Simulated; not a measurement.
# Ce2Sn2Au2, PBE: a self-consistent calculation at fixed positions

Program: an electronic-structure code (development build), plane waves with its own PAW datasets. The cell matches entry 7209380 of the Crystallography Open Database, at 1.003 times its volume per atom.

## Input

Lengths are in Å, energies in eV and positions fractional. Keys for the starting density, mixing and convergence are left out.

```yaml
crystal:
  lattice:
    - [2.366068, 4.098147, 0.0]
    - [-2.366068, 4.098147, 0.0]
    - [0.0, 0.0, 7.724382]
  atoms:
    - { symbol: Ce, position: [0.0, 0.0, 0.02326] }
    - { symbol: Ce, position: [0.0, 0.0, 0.52326] }
    - { symbol: Sn, position: [0.6667, 0.6666, 0.8014] }
    - { symbol: Sn, position: [0.3334, 0.3333, 0.3014] }
    - { symbol: Au, position: [0.6667, 0.6666, 0.22] }
    - { symbol: Au, position: [0.3334, 0.3333, 0.72] }
kpoints:
  mp_grid: { grid: [5, 5, 3], shift: [0.0, 0.0, 0.5] }
magnetization:
  spin_polarized: false
scf:
  occupations: { method: fermi_dirac }
  lower_state_search: "off"
hamiltonian:
  pseudopotentials: { kind: paw }
  xc: pbe
basis:
  ecutwfc: 420
```

## Result

- Free energy: -51502.7177 eV per cell, -8583.7863 eV per atom (its zero depends on the PAW datasets)
- Energy extrapolated to zero smearing: -51502.4416 eV per cell
- Valence electrons: 90
- k-points at the start of the run: 24
- Spin: not polarised

Electrons near each atom are the smooth valence density's integral over a sphere (radii in Å: Ce 1.40, Sn 1.40, Au 1.40). The spheres may overlap, only waves up to 11 Å⁻¹ are summed, and the values aren't ionic charges.

| Atom | Electrons |
|---|---|
| Ce 1 | 9.32 |
| Ce 2 | 9.32 |
| Sn 3 | 12.38 |
| Sn 4 | 12.38 |
| Au 5 | 17.91 |
| Au 6 | 17.91 |

Long-wave Fourier components of the smooth valence density, as its integral over the cell times exp(-iG·r), in electrons:

| h k l | d, Å | Re | Im |
|---|---|---|---|
| 0 1 0 | 4.098 | -11.0 | -0.01 |
| 1 0 0 | 4.098 | -11.0 | 0.01 |
| 1 1 0 | 4.098 | -11.0 | 0.00 |
| 0 0 2 | 3.862 | -29.4 | -2.23 |
| 0 1 1 | 3.620 | 7.49 | 9.61 |
| 0 1 -1 | 3.620 | -7.50 | 9.61 |
| 1 0 1 | 3.620 | 7.50 | 9.61 |
| 1 0 -1 | 3.620 | -7.49 | 9.61 |
| 1 1 1 | 3.620 | -7.50 | -9.61 |
| 1 1 -1 | 3.620 | 7.50 | -9.61 |
| 0 1 2 | 2.811 | 24.0 | -2.93 |
| 0 1 -2 | 2.811 | 24.0 | 2.94 |
| 1 0 2 | 2.811 | 24.0 | -2.94 |
| 1 0 -2 | 2.811 | 24.0 | 2.93 |

This state isn't known to be the ground state.
